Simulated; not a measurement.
# ZrGa2, r2SCAN: a self-consistent calculation at fixed positions

Program: an electronic-structure code (development build), plane waves with its own PAW datasets. The cell is a known structure type with other elements put in, at an estimated volume. It was generated, and needn't be a real material.

## Input

Lengths are in Å, energies in eV and positions fractional. Keys for the starting density, mixing and convergence are left out.

```yaml
crystal:
  lattice:
    - [3.641561, 0.0, 0.0]
    - [-1.820781, 3.153685, 0.0]
    - [0.0, 0.0, 4.035871]
  atoms:
    - { symbol: Zr, position: [0.0, 0.0, 0.0] }
    - { symbol: Ga, position: [0.3333, 0.6667, 0.5] }
    - { symbol: Ga, position: [0.6666, 0.3333, 0.5] }
kpoints:
  mp_grid: { grid: [6, 6, 5], shift: [0.0, 0.0, 0.0] }
magnetization:
  spin_polarized: false
scf:
  occupations: { method: fermi_dirac }
  lower_state_search: "off"
hamiltonian:
  pseudopotentials: { kind: paw }
  xc: r2scan
basis:
  ecutwfc: 500
```

## Result

- Free energy: -11775.6657 eV per cell, -3925.2219 eV per atom (its zero depends on the PAW datasets)
- Energy extrapolated to zero smearing: -11775.6525 eV per cell
- Valence electrons: 38
- k-points at the start of the run: 39
- Spin: not polarised

Electrons near each atom are the smooth valence density's integral over a sphere (radii in Å: Zr 1.40, Ga 1.40). The spheres may overlap, only waves up to 11 Å⁻¹ are summed, and the values aren't ionic charges.

| Atom | Electrons |
|---|---|
| Zr 1 | 9.90 |
| Ga 2 | 13.23 |
| Ga 3 | 13.23 |

Long-wave Fourier components of the smooth valence density, as the integral over the cell of the density times exp(-iG·r), in electrons:

| h k l | d, Å | Re | Im |
|---|---|---|---|
| 0 0 1 | 4.036 | -13.1 | 0.00 |
| 0 1 0 | 3.154 | -3.20 | 0.00 |
| 1 -1 0 | 3.154 | -3.21 | 0.00 |
| 1 0 0 | 3.154 | -3.21 | 0.00 |
| 0 1 1 | 2.485 | 12.7 | 0.00 |
| 0 1 -1 | 2.485 | 12.7 | 0.00 |
| 1 0 1 | 2.485 | 12.7 | 0.00 |
| 1 0 -1 | 2.485 | 12.7 | 0.00 |
| 1 -1 1 | 2.485 | 12.7 | 0.00 |
| 1 -1 -1 | 2.485 | 12.7 | 0.00 |
| 0 0 2 | 2.018 | 17.1 | 0.00 |
| 1 1 0 | 1.821 | 15.3 | 0.00 |
| 1 -2 0 | 1.821 | 15.3 | 0.00 |
| 2 -1 0 | 1.821 | 15.3 | 0.01 |

This state isn't known to be the ground state.
